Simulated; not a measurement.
# Pb2SrAl2, a composed functional: a self-consistent calculation at fixed positions

Program: an electronic-structure code (development build), plane waves with its own PAW datasets. The cell is disordered. It was generated, and needn't be a real material.

## Input

Lengths are in Å, energies in eV and positions fractional. Keys for the starting density, mixing and convergence are left out.

```yaml
crystal:
  lattice:
    - [5.091264, 0.639691, -0.359054]
    - [0.462503, 4.870341, -0.721347]
    - [0.242593, 0.949618, 5.000521]
  atoms:
    - { symbol: Pb, position: [0.820608, 0.360861, 0.80706] }
    - { symbol: Pb, position: [0.898668, 0.610351, 0.30374] }
    - { symbol: Sr, position: [0.271987, 0.015046, 0.452147] }
    - { symbol: Al, position: [0.584788, 0.931609, 0.945974] }
    - { symbol: Al, position: [0.421094, 0.496426, 0.145986] }
kpoints:
  mp_grid: { grid: [4, 4, 4], shift: [0.0, 0.5, 0.5] }
magnetization:
  spin_polarized: false
scf:
  occupations: { method: fermi_dirac }
  lower_state_search: "off"
hamiltonian:
  pseudopotentials: { kind: paw }
  xc: { exchange: r2scan, correlation: pbesol }
basis:
  ecutwfc: 500
```

## Result

- Free energy: -28515.6975 eV per cell, -5703.1395 eV per atom (its zero depends on the PAW datasets)
- Energy extrapolated to zero smearing: -28515.6616 eV per cell
- Valence electrons: 44
- k-points at the start of the run: 32
- Spin: not polarised

Electrons near each atom are the smooth valence density's integral over a sphere (radii in Å: Pb 1.40, Sr 1.40, Al 1.40). The spheres may overlap, only waves up to 11 Å⁻¹ are summed, and the values aren't ionic charges.

| Atom | Electrons |
|---|---|
| Pb 1 | 12.26 |
| Pb 2 | 12.35 |
| Sr 3 | 8.18 |
| Al 4 | 2.17 |
| Al 5 | 2.17 |

Long-wave Fourier components of the smooth valence density, as its integral over the cell times exp(-iG·r), in electrons:

| h k l | d, Å | Re | Im |
|---|---|---|---|
| 0 0 1 | 5.090 | -3.96 | -3.07 |
| 1 0 0 | 5.011 | 9.48 | 9.28 |
| 0 1 0 | 4.813 | -8.19 | -1.37 |
| 1 1 0 | 3.944 | -7.11 | -13.4 |
| 1 0 -1 | 3.587 | 3.06 | 8.93 |
| 0 1 1 | 3.580 | 6.71 | -2.89 |
| 1 0 1 | 3.556 | -6.26 | 3.89 |
| 0 1 -1 | 3.420 | -15.5 | -3.68 |
| 1 1 1 | 3.165 | 10.7 | 12.4 |
| 1 -1 0 | 3.136 | -9.51 | -13.6 |
| 1 1 -1 | 3.072 | -1.32 | -8.12 |
| 1 -1 -1 | 2.713 | 4.19 | 10.3 |
| 1 -1 1 | 2.629 | -7.05 | 0.83 |
| 0 0 2 | 2.545 | -6.49 | 9.97 |

This state isn't known to be the ground state.
